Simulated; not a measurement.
# Fe2N4C2, r2SCAN: a self-consistent calculation at fixed positions

Program: an electronic-structure code (development build), plane waves with its own PAW datasets. The cell is disordered. It was generated, and needn't be a real material.

## Input

Lengths are in Å, energies in eV and positions fractional. Keys for the starting density, mixing and convergence are left out.

```yaml
crystal:
  lattice:
    - [4.077588, -0.191707, -0.92808]
    - [-0.139563, 4.946716, 0.307846]
    - [0.687079, -0.322082, 4.793771]
  atoms:
    - { symbol: Fe, position: [0.30917, 0.559155, 0.328875] }
    - { symbol: Fe, position: [0.065419, 0.871544, 0.752655] }
    - { symbol: "N", position: [0.634707, 0.49887, 0.753523] }
    - { symbol: "N", position: [0.456713, 0.2098, 0.007747] }
    - { symbol: "N", position: [0.574591, 0.107568, 0.621574] }
    - { symbol: "N", position: [0.582839, 0.825499, 0.988542] }
    - { symbol: C, position: [0.949369, 0.295038, 0.983591] }
    - { symbol: C, position: [0.849215, 0.03025, 0.300511] }
kpoints:
  mp_grid: { grid: [4, 4, 4], shift: [0.5, 0.0, 0.0] }
magnetization:
  spin_polarized: false
scf:
  occupations: { method: fermi_dirac }
  lower_state_search: "off"
hamiltonian:
  pseudopotentials: { kind: paw }
  xc: r2scan
basis:
  ecutwfc: 500
```

## Result

- Free energy: -10985.9779 eV per cell, -1373.2472 eV per atom (its zero depends on the PAW datasets)
- Energy extrapolated to zero smearing: -10985.8109 eV per cell
- Valence electrons: 60
- k-points at the start of the run: 32
- Spin: not polarised

Electrons near each atom are the smooth valence density's integral over a sphere (radii in Å: Fe 1.40, N 1.02, C 1.06). The spheres may overlap, only waves up to 11 Å⁻¹ are summed, and the values aren't ionic charges.

| Atom | Electrons |
|---|---|
| Fe 1 | 14.87 |
| Fe 2 | 15.03 |
| N 3 | 4.35 |
| N 4 | 4.34 |
| N 5 | 4.32 |
| N 6 | 4.40 |
| C 7 | 3.14 |
| C 8 | 3.09 |

Long-wave Fourier components of the smooth valence density, as the integral over the cell of the density times exp(-iG·r), in electrons:

| h k l | d, Å | Re | Im |
|---|---|---|---|
| 0 1 0 | 4.939 | 0.99 | 8.38 |
| 0 0 1 | 4.838 | 1.25 | 6.20 |
| 1 0 0 | 4.157 | -1.74 | -8.60 |
| 0 1 -1 | 3.484 | 8.39 | -17.4 |
| 0 1 1 | 3.429 | 0.48 | 11.6 |
| 1 -1 0 | 3.328 | 2.99 | 1.57 |
| 1 0 -1 | 3.284 | 7.03 | -4.17 |
| 1 1 0 | 3.051 | 16.4 | 13.6 |
| 1 0 1 | 3.037 | -6.88 | 13.7 |
| 1 -1 -1 | 2.812 | -22.5 | -6.57 |
| 1 -1 1 | 2.677 | 23.9 | -0.84 |
| 1 1 -1 | 2.664 | -11.3 | -10.1 |
| 1 1 1 | 2.505 | -1.83 | -3.36 |
| 0 2 0 | 2.469 | 6.57 | 1.80 |

This state isn't known to be the ground state. Spin polarisation was switched off, and a magnetic state may lie much lower.
